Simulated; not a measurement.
# CsCd4As3, a composed functional: a self-consistent calculation at fixed positions

Program: an electronic-structure code (development build), plane waves with its own PAW datasets. The cell is disordered. It was generated, and needn't be a real material.

## Input

Lengths are in Å, energies in eV and positions fractional. Keys for the starting density, mixing and convergence are left out.

```yaml
crystal:
  lattice:
    - [6.314771, -0.952105, 0.499396]
    - [0.098067, 6.316388, 0.077897]
    - [0.9344, 1.688703, 5.670757]
  atoms:
    - { symbol: Cs, position: [0.94886, 0.525366, 0.977769] }
    - { symbol: Cd, position: [0.521343, 0.695794, 0.369206] }
    - { symbol: Cd, position: [0.124099, 0.002876, 0.123917] }
    - { symbol: Cd, position: [0.498018, 0.769643, 0.866487] }
    - { symbol: Cd, position: [0.508733, 0.255902, 0.724091] }
    - { symbol: As, position: [0.80863, 0.058277, 0.477362] }
    - { symbol: As, position: [0.416138, 0.3272, 0.177862] }
    - { symbol: As, position: [0.132591, 0.301714, 0.555626] }
kpoints:
  mp_grid: { grid: [3, 3, 3], shift: [0.0, 0.5, 0.0] }
magnetization:
  spin_polarized: false
scf:
  occupations: { method: cold, width: 0.1679 }
  lower_state_search: "off"
hamiltonian:
  pseudopotentials: { kind: paw }
  xc: { exchange: b88, correlation: pbe }
basis:
  ecutwfc: 420
```

## Result

- Free energy: -53386.5395 eV per cell, -6673.3174 eV per atom (its zero depends on the PAW datasets)
- Energy extrapolated to zero smearing: -53386.5456 eV per cell
- Valence electrons: 134
- k-points at the start of the run: 14
- Spin: not polarised

Electrons near each atom are the smooth valence density's integral over a sphere (radii in Å: Cs 1.40, Cd 1.40, As 1.40). The spheres may overlap, only waves up to 11 Å⁻¹ are summed, and the values aren't ionic charges.

| Atom | Electrons |
|---|---|
| Cs 1 | 6.73 |
| Cd 2 | 18.67 |
| Cd 3 | 18.70 |
| Cd 4 | 18.73 |
| Cd 5 | 18.73 |
| As 6 | 13.92 |
| As 7 | 13.97 |
| As 8 | 13.91 |

Long-wave Fourier components of the smooth valence density, as its integral over the cell times exp(-iG·r), in electrons:

| h k l | d, Å | Re | Im |
|---|---|---|---|
| 1 0 0 | 6.168 | -32.3 | -11.5 |
| 0 1 0 | 5.913 | 8.90 | -11.9 |
| 0 0 1 | 5.558 | -3.98 | -3.15 |
| 0 1 1 | 4.942 | 10.2 | 9.30 |
| 1 -1 0 | 4.770 | 29.1 | 17.5 |
| 1 0 1 | 4.724 | -9.08 | -26.5 |
| 1 1 1 | 3.943 | -7.61 | -25.2 |
| 1 1 0 | 3.897 | 5.98 | -11.3 |
| 1 -1 -1 | 3.776 | -2.42 | -7.54 |
| 1 0 -1 | 3.714 | 6.26 | -1.73 |
| 0 1 -1 | 3.514 | -5.58 | 17.0 |
| 1 -1 1 | 3.482 | -3.21 | -49.2 |
| 2 0 0 | 3.084 | 39.6 | -11.1 |
| 0 2 1 | 3.061 | 5.30 | -12.1 |

This state isn't known to be the ground state.
